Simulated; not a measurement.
# Fe2O2Cl2, r2SCAN: a self-consistent calculation at fixed positions

Program: an electronic-structure code (development build), plane waves with its own PAW datasets. The cell is strained, with displaced atoms. It was generated, and needn't be a real material.

## Input

Lengths are in Å, energies in eV and positions fractional. Keys for the starting density, mixing and convergence are left out.

```yaml
crystal:
  lattice:
    - [3.705632, -0.023287, 0.047913]
    - [-0.049369, 7.993157, 0.070716]
    - [0.042163, 0.029354, 3.276104]
  atoms:
    - { symbol: Fe, position: [0.010981, 0.048491, 0.50004] }
    - { symbol: Fe, position: [0.547215, 0.890433, 0.01232] }
    - { symbol: O, position: [0.997317, 0.90462, 0.965961] }
    - { symbol: O, position: [0.516228, 0.061265, 0.520735] }
    - { symbol: Cl, position: [0.027736, 0.29481, 0.006536] }
    - { symbol: Cl, position: [0.475183, 0.682835, 0.495541] }
kpoints:
  mp_grid: { grid: [5, 3, 6], shift: [0.5, 0.5, 0.0] }
magnetization:
  spin_polarized: false
scf:
  occupations: { method: fermi_dirac, width: 0.0298 }
  lower_state_search: "off"
hamiltonian:
  pseudopotentials: { kind: paw }
  xc: r2scan
basis:
  ecutwfc: 500
```

## Result

- Free energy: -12274.7415 eV per cell, -2045.7902 eV per atom (its zero depends on the PAW datasets)
- Energy extrapolated to zero smearing: -12274.7311 eV per cell
- Valence electrons: 58
- k-points at the start of the run: 46
- Spin: not polarised

Electrons near each atom are the smooth valence density's integral over a sphere (radii in Å: Fe 1.40, O 0.95, Cl 1.28). The spheres may overlap, only waves up to 11 Å⁻¹ are summed, and the values aren't ionic charges.

| Atom | Electrons |
|---|---|
| Fe 1 | 16.37 |
| Fe 2 | 16.58 |
| O 3 | 5.81 |
| O 4 | 5.70 |
| Cl 5 | 6.11 |
| Cl 6 | 6.20 |

Long-wave Fourier components of the smooth valence density, as its integral over the cell times exp(-iG·r), in electrons:

| h k l | d, Å | Re | Im |
|---|---|---|---|
| 0 1 0 | 7.992 | 31.6 | 5.74 |
| 0 2 0 | 3.996 | 11.2 | 5.49 |
| 1 0 0 | 3.704 | 0.48 | 1.98 |
| 1 -1 0 | 3.377 | 5.04 | 16.7 |
| 1 1 0 | 3.345 | 0.13 | -10.9 |
| 0 0 1 | 3.275 | -0.11 | 0.41 |
| 0 1 1 | 3.050 | -1.93 | 8.78 |
| 0 1 -1 | 3.011 | -2.32 | 7.32 |
| 1 -2 0 | 2.734 | 8.22 | 6.90 |
| 1 2 0 | 2.700 | 1.51 | -4.76 |
| 0 3 0 | 2.664 | 7.03 | 2.23 |
| 0 2 1 | 2.556 | -7.98 | 26.2 |
| 0 2 -1 | 2.511 | -8.54 | 24.4 |
| 1 0 1 | 2.486 | -7.06 | 4.35 |

This state isn't known to be the ground state.
